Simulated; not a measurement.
# Zr2Ir4, a composed functional: a self-consistent calculation at fixed positions

Program: an electronic-structure code (development build), plane waves with its own PAW datasets. The cell is a known structure type with other elements put in, at an estimated volume. It was generated, and needn't be a real material.

## Input

Lengths are in Å, energies in eV and positions fractional. Keys for the starting density, mixing and convergence are left out.

```yaml
crystal:
  lattice:
    - [0.0, 3.599622, 3.599622]
    - [3.599622, 0.0, 3.599622]
    - [3.599622, 3.599622, 0.0]
  atoms:
    - { symbol: Zr, position: [0.0, 0.0, 0.0] }
    - { symbol: Zr, position: [0.25, 0.25, 0.25] }
    - { symbol: Ir, position: [0.625, 0.625, 0.625] }
    - { symbol: Ir, position: [0.125, 0.625, 0.625] }
    - { symbol: Ir, position: [0.625, 0.625, 0.125] }
    - { symbol: Ir, position: [0.625, 0.125, 0.625] }
kpoints:
  mp_grid: { grid: [3, 3, 3], shift: [0, 0, 0] }
magnetization:
  spin_polarized: false
scf:
  occupations: { method: fermi_dirac }
hamiltonian:
  pseudopotentials: { kind: paw }
  xc: { exchange: pbe, correlation: pbe, exx: { coeff: 0.111 } }
basis:
  ecutwfc: 420
```

## Result

The hybrid ran on the mesh above. Its free energy and density were then corrected to a 4×4×4 mesh, by adding the change that a PBE run showed between the two meshes.

- Free energy: -56112.3187 eV per cell, -9352.0531 eV per atom (its zero depends on the PAW datasets)
- Valence electrons: 92
- k-points at the start of the run: 4
- Spin: not polarised

Electrons near each atom are the smooth valence density's integral over a sphere (radii in Å: Zr 1.40, Ir 1.40). The spheres may overlap, only waves up to 11 Å⁻¹ are summed, and the values aren't ionic charges.

| Atom | Electrons |
|---|---|
| Zr 1 | 10.12 |
| Zr 2 | 10.12 |
| Ir 3 | 16.54 |
| Ir 4 | 16.54 |
| Ir 5 | 16.54 |
| Ir 6 | 16.54 |

Long-wave Fourier components of the smooth valence density, as its integral over the cell times exp(-iG·r), in electrons:

| h k l | d, Å | Re | Im |
|---|---|---|---|
| 0 0 1 | 4.157 | -9.96 | 9.96 |
| 0 1 0 | 4.157 | -9.96 | 9.96 |
| 1 0 0 | 4.157 | -9.96 | 9.96 |
| 1 1 1 | 4.157 | -9.96 | -9.96 |
| 0 1 -1 | 2.545 | 9.35 | 0.00 |
| 1 0 -1 | 2.545 | 9.35 | 0.00 |
| 1 1 2 | 2.545 | 9.35 | 0.00 |
| 1 2 1 | 2.545 | 9.35 | 0.00 |
| 1 -1 0 | 2.545 | 9.35 | 0.00 |
| 2 1 1 | 2.545 | 9.35 | 0.00 |
| 0 1 2 | 2.171 | 12.9 | 12.9 |
| 0 2 1 | 2.171 | 12.9 | 12.9 |
| 1 0 2 | 2.171 | 12.9 | 12.9 |
| 1 1 -1 | 2.171 | 12.9 | -12.9 |

This state isn't known to be the ground state.
